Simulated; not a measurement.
# Cu5S6, PBE: a self-consistent calculation at fixed positions

Program: an electronic-structure code (development build), plane waves with its own PAW datasets. The cell is a crystal's, with a point defect. It was generated, and needn't be a real material.

## Input

Lengths are in Å, energies in eV and positions fractional. Keys for the starting density, mixing and convergence are left out.

```yaml
crystal:
  lattice:
    - [3.827174, 0.133981, 0.054518]
    - [-1.797557, 3.16267, -0.026234]
    - [0.234824, 0.005097, 17.433253]
  atoms:
    - { symbol: Cu, position: [0.354626, 0.712186, 0.744235] }
    - { symbol: Cu, position: [0.69652, 0.378549, 0.249847] }
    - { symbol: Cu, position: [0.35674, 0.680532, 0.104412] }
    - { symbol: Cu, position: [0.643731, 0.319435, 0.604296] }
    - { symbol: Cu, position: [0.352988, 0.675833, 0.382664] }
    - { symbol: S, position: [0.331628, 0.652116, 0.241289] }
    - { symbol: S, position: [0.678903, 0.361045, 0.747502] }
    - { symbol: S, position: [0.011474, 0.007409, 0.064068] }
    - { symbol: S, position: [0.988873, 0.967385, 0.562796] }
    - { symbol: S, position: [0.992551, 0.987734, 0.440408] }
    - { symbol: S, position: [0.998109, 0.008954, 0.936125] }
kpoints:
  mp_grid: { grid: [5, 6, 1], shift: [0.0, 0.0, 0.5] }
magnetization:
  spin_polarized: false
scf:
  occupations: { method: gaussian, width: 0.0201 }
  lower_state_search: "off"
hamiltonian:
  pseudopotentials: { kind: paw }
  xc: pbe
basis:
  ecutwfc: 420
```

## Result

- Free energy: -38538.6232 eV per cell, -3503.5112 eV per atom (its zero depends on the PAW datasets)
- Energy extrapolated to zero smearing: -38538.6226 eV per cell
- Valence electrons: 131
- k-points at the start of the run: 16
- Spin: not polarised

Electrons near each atom are the smooth valence density's integral over a sphere (radii in Å: Cu 1.40, S 1.32). The spheres may overlap, only waves up to 11 Å⁻¹ are summed, and the values aren't ionic charges.

| Atom | Electrons |
|---|---|
| Cu 1 | 18.86 |
| Cu 2 | 18.91 |
| Cu 3 | 18.67 |
| Cu 4 | 18.65 |
| Cu 5 | 18.44 |
| S 6 | 5.65 |
| S 7 | 5.54 |
| S 8 | 5.37 |
| S 9 | 5.46 |
| S 10 | 5.39 |
| S 11 | 4.95 |

Long-wave Fourier components of the smooth valence density, as its integral over the cell times exp(-iG·r), in electrons:

| h k l | d, Å | Re | Im |
|---|---|---|---|
| 0 0 1 | 17.428 | -14.4 | -12.5 |
| 0 0 2 | 8.714 | -20.9 | -19.4 |
| 0 0 3 | 5.809 | 11.3 | -13.8 |
| 0 0 4 | 4.357 | -4.08 | -9.49 |
| 0 0 5 | 3.486 | 10.6 | 7.81 |
| 1 0 0 | 3.393 | -33.4 | -9.51 |
| 1 0 1 | 3.345 | 4.95 | -8.07 |
| 1 0 -1 | 3.315 | 8.78 | -12.2 |
| 0 1 0 | 3.224 | -26.2 | 18.2 |
| 1 -1 0 | 3.188 | -26.9 | 11.1 |
| 1 0 2 | 3.188 | 29.6 | 6.19 |
| 0 1 -1 | 3.170 | -0.09 | -1.38 |
| 0 1 1 | 3.169 | 10.0 | 21.7 |
| 1 -1 1 | 3.149 | 10.3 | 12.7 |

This state isn't known to be the ground state.
